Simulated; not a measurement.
# Y4Co8, PBE +U: a self-consistent calculation at fixed positions

Program: an electronic-structure code (development build), plane waves with its own PAW datasets. The cell is a slab in vacuum. It was generated, and needn't be a real material.

## Input

Lengths are in Å, energies in eV and positions fractional. Keys for the starting density, mixing and convergence are left out.

```yaml
crystal:
  lattice:
    - [5.173836, 0.0, 0.0]
    - [0.015053, 5.196233, 0.0]
    - [0.0, 0.0, 19.291509]
  atoms:
    - { symbol: "Y", position: [0.694265, 0.312023, 0.120482] }
    - { symbol: "Y", position: [0.176734, 0.810451, 0.31144] }
    - { symbol: "Y", position: [0.175448, 0.310384, 0.022267] }
    - { symbol: "Y", position: [0.692063, 0.812832, 0.21379] }
    - { symbol: Co, position: [0.180675, 0.070109, 0.165122], spin: 3.0 }
    - { symbol: Co, position: [0.685345, 0.561071, 0.356101], spin: 3.0 }
    - { symbol: Co, position: [0.940227, 0.80966, 0.073637], spin: 3.0 }
    - { symbol: Co, position: [0.433765, 0.308082, 0.262116], spin: 3.0 }
    - { symbol: Co, position: [0.438798, 0.823883, 0.071748], spin: 3.0 }
    - { symbol: Co, position: [0.948872, 0.304406, 0.261478], spin: 3.0 }
    - { symbol: Co, position: [0.194067, 0.553632, 0.165986], spin: 3.0 }
    - { symbol: Co, position: [0.686333, 0.06419, 0.355131], spin: 3.0 }
kpoints:
  mp_grid: { grid: [4, 4, 1], shift: [0.5, 0.5, 0.0] }
magnetization:
  spin_polarized: true
scf:
  occupations: { method: fermi_dirac }
hamiltonian:
  pseudopotentials: { kind: paw }
  xc: pbe
  hubbard:
    projectors: all-electron-ortho-atomic
    sites: [{ species: Co, l: d, u_eff: 1.68 }]
basis:
  ecutwfc: 420
```

## Result

- Free energy: -56390.9428 eV per cell, -4699.2452 eV per atom (its zero depends on the PAW datasets)
- Energy extrapolated to zero smearing: -56390.7777 eV per cell
- Valence electrons: 180
- k-points at the start of the run: 8
- Spin: collinear
- Total spin moment of the cell: about 10.9 μB

Electrons near each atom are the smooth valence density's integral over a sphere (radii in Å: Y 1.40, Co 1.39). The spheres may overlap, only waves up to 11 Å⁻¹ are summed, and the values aren't ionic charges. The spin moments are the program's own, from other spheres that don't overlap.

| Atom | Electrons | Spin moment, μB |
|---|---|---|
| Y 1 | 9.03 | -0.24 |
| Y 2 | 8.92 | -0.24 |
| Y 3 | 8.85 | -0.26 |
| Y 4 | 9.05 | -0.26 |
| Co 5 | 16.65 | 1.54 |
| Co 6 | 16.27 | 1.83 |
| Co 7 | 16.45 | 1.61 |
| Co 8 | 16.56 | 1.64 |
| Co 9 | 16.38 | 1.71 |
| Co 10 | 16.59 | 1.58 |
| Co 11 | 16.62 | 1.55 |
| Co 12 | 16.30 | 1.83 |

Long-wave Fourier components of the smooth valence density, as its integral over the cell times exp(-iG·r), in electrons:

| h k l | d, Å | Re | Im |
|---|---|---|---|
| 0 0 1 | 19.291 | 40.9 | -134 |
| 0 0 2 | 9.646 | -42.5 | -28.4 |
| 0 0 3 | 6.431 | 15.4 | -13.7 |
| 0 1 0 | 5.196 | 1.27 | -2.36 |
| 1 0 0 | 5.174 | 1.85 | -0.63 |
| 0 1 1 | 5.017 | -3.45 | 14.9 |
| 0 1 -1 | 5.017 | 15.9 | 10.2 |
| 1 0 1 | 4.997 | 14.0 | -28.7 |
| 1 0 -1 | 4.997 | 11.4 | -27.7 |
| 0 0 4 | 4.823 | -17.1 | -33.2 |
| 0 1 2 | 4.575 | 23.8 | 19.9 |
| 0 1 -2 | 4.575 | -3.22 | 32.6 |
| 1 0 2 | 4.559 | -37.3 | -15.9 |
| 1 0 -2 | 4.559 | 36.6 | 16.7 |

This state isn't known to be the ground state.
